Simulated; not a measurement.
# Ca2Al2F10, a composed functional: a self-consistent calculation at fixed positions

Program: an electronic-structure code (development build), plane waves with its own PAW datasets. The cell is strained, with displaced atoms. It was generated, and needn't be a real material.

## Input

Lengths are in Å, energies in eV and positions fractional. Keys for the starting density, mixing and convergence are left out.

```yaml
crystal:
  lattice:
    - [4.247288, 3.248874, 0.039756]
    - [4.260014, -3.266425, 0.025722]
    - [2.987343, -0.021059, -6.913368]
  atoms:
    - { symbol: Ca, position: [0.530681, 0.495037, 0.75523] }
    - { symbol: Ca, position: [0.437663, 0.595521, 0.247877] }
    - { symbol: Al, position: [0.964419, 0.018265, 0.997126] }
    - { symbol: Al, position: [0.004459, 0.99908, 0.491574] }
    - { symbol: F, position: [0.888687, 0.127814, 0.741251] }
    - { symbol: F, position: [0.048249, 0.959461, 0.238788] }
    - { symbol: F, position: [0.706069, 0.279259, 0.020658] }
    - { symbol: F, position: [0.720591, 0.273152, 0.432735] }
    - { symbol: F, position: [0.28138, 0.705702, 0.97511] }
    - { symbol: F, position: [0.289631, 0.76611, 0.521436] }
    - { symbol: F, position: [0.766846, 0.763702, 0.12682] }
    - { symbol: F, position: [0.21057, 0.225007, 0.39775] }
    - { symbol: F, position: [0.234326, 0.184721, 0.878889] }
    - { symbol: F, position: [0.805884, 0.790953, 0.583923] }
kpoints:
  mp_grid: { grid: [4, 4, 3], shift: [0.0, 0.5, 0.5] }
magnetization:
  spin_polarized: false
scf:
  occupations: { method: fermi_dirac }
  lower_state_search: "off"
hamiltonian:
  pseudopotentials: { kind: paw }
  xc:
    exchange: { pbe: { weight: 1.0, kappa: 0.784, mu: 0.2703 } }
    correlation: pbe
basis:
  ecutwfc: 420
```

## Result

- Free energy: -12897.8693 eV per cell, -921.2764 eV per atom (its zero depends on the PAW datasets)
- Energy extrapolated to zero smearing: -12897.8693 eV per cell
- Valence electrons: 96
- k-points at the start of the run: 24
- Spin: not polarised

Electrons near each atom are the smooth valence density's integral over a sphere (radii in Å: Ca 1.40, Al 1.40, F 0.96). The spheres may overlap, only waves up to 11 Å⁻¹ are summed, and the values aren't ionic charges.

| Atom | Electrons |
|---|---|
| Ca 1 | 8.47 |
| Ca 2 | 8.58 |
| Al 3 | 4.25 |
| Al 4 | 5.46 |
| F 5 | 6.76 |
| F 6 | 6.79 |
| F 7 | 6.81 |
| F 8 | 6.75 |
| F 9 | 6.75 |
| F 10 | 6.81 |
| F 11 | 6.80 |
| F 12 | 6.80 |
| F 13 | 6.78 |
| F 14 | 6.85 |

Long-wave Fourier components of the smooth valence density, as its integral over the cell times exp(-iG·r), in electrons:

| h k l | d, Å | Re | Im |
|---|---|---|---|
| 0 0 1 | 6.936 | -0.70 | -2.65 |
| 0 1 0 | 5.014 | 2.27 | 0.94 |
| 1 0 0 | 5.005 | -1.28 | 0.81 |
| 0 1 1 | 4.661 | 4.20 | -1.54 |
| 1 0 1 | 4.634 | -5.59 | -1.45 |
| 1 1 1 | 4.179 | 2.10 | 0.39 |
| 1 1 0 | 3.918 | 29.1 | -4.90 |
| 1 0 -1 | 3.655 | -0.20 | 0.87 |
| 0 1 -1 | 3.650 | -9.03 | 0.53 |
| 0 0 2 | 3.468 | 2.86 | 2.60 |
| 1 1 2 | 3.316 | 2.25 | 4.93 |
| 0 1 2 | 3.264 | 25.0 | 0.69 |
| 1 -1 0 | 3.258 | 16.6 | 3.74 |
| 1 0 2 | 3.248 | 18.3 | -3.90 |

This state isn't known to be the ground state.
